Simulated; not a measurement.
# NaO2Ni, PBE0: a self-consistent calculation at fixed positions

Program: an electronic-structure code (development build), plane waves with its own PAW datasets. The cell is a known structure type with other elements put in, then strained and with its atoms displaced. It was generated, and needn't be a real material.

## Input

Lengths are in Å, energies in eV and positions fractional. Keys for the starting density, mixing and convergence are left out.

```yaml
crystal:
  lattice:
    - [0.006932, 2.75892, 0.000599]
    - [3.207749, -1.371448, 0.005421]
    - [-0.060363, 1.37818, -5.2973]
  atoms:
    - { symbol: Na, position: [0.611527, 0.513064, 0.468246], spin: 0.0 }
    - { symbol: O, position: [0.30693, 0.854806, 0.233217], spin: 0.0 }
    - { symbol: O, position: [0.646226, 0.116177, 0.830044], spin: 0.0 }
    - { symbol: Ni, position: [0.993088, 0.007968, 0.007989], spin: 2.0 }
kpoints:
  mp_grid: { grid: [4, 3, 2], shift: [0, 0, 0] }
magnetization:
  spin_polarized: true
scf:
  occupations: { method: gaussian, width: 0.0603 }
hamiltonian:
  pseudopotentials: { kind: paw }
  xc: pbe0
basis:
  ecutwfc: 420
```

## Result

The hybrid ran on the mesh above. Its free energy and density were then corrected to a 7×6×4 mesh, by adding the change that a PBE run showed between the two meshes.

- Free energy: -8458.3997 eV per cell, -2114.5999 eV per atom (its zero depends on the PAW datasets)
- Valence electrons: 39
- k-points at the start of the run: 14
- Spin: collinear
- Total spin moment of the cell: about 1.0 μB

Electrons near each atom are the smooth valence density's integral over a sphere (radii in Å: Na 1.40, O 0.95, Ni 1.38). The spheres may overlap, only waves up to 11 Å⁻¹ are summed, and the values aren't ionic charges. The spin moments are the program's own, from other spheres that don't overlap.

| Atom | Electrons | Spin moment, μB |
|---|---|---|
| Na 1 | 8.54 | 0.00 |
| O 2 | 5.71 | 0.00 |
| O 3 | 5.83 | 0.12 |
| Ni 4 | 19.06 | 0.80 |

Long-wave Fourier components of the smooth valence density, as its integral over the cell times exp(-iG·r), in electrons:

| h k l | d, Å | Re | Im |
|---|---|---|---|
| 0 0 1 | 5.298 | 11.5 | -3.08 |
| 0 1 0 | 3.211 | 13.3 | 0.47 |
| 0 1 -1 | 2.763 | 14.9 | -2.99 |
| 0 1 1 | 2.729 | 26.6 | -1.33 |
| 0 0 2 | 2.649 | 12.0 | 3.84 |
| 1 0 0 | 2.473 | 3.72 | 3.94 |
| 1 0 1 | 2.466 | 9.85 | -2.62 |
| 1 -1 1 | 2.464 | 2.52 | 3.60 |
| 1 -1 0 | 2.458 | 9.48 | -2.82 |
| 1 0 -1 | 2.067 | 18.2 | -1.78 |
| 1 -1 2 | 2.062 | 20.1 | -2.67 |
| 0 1 -2 | 2.057 | 0.47 | 0.15 |
| 1 0 2 | 2.056 | 4.88 | 1.15 |
| 1 -1 -1 | 2.052 | 6.47 | 5.44 |

This state isn't known to be the ground state.
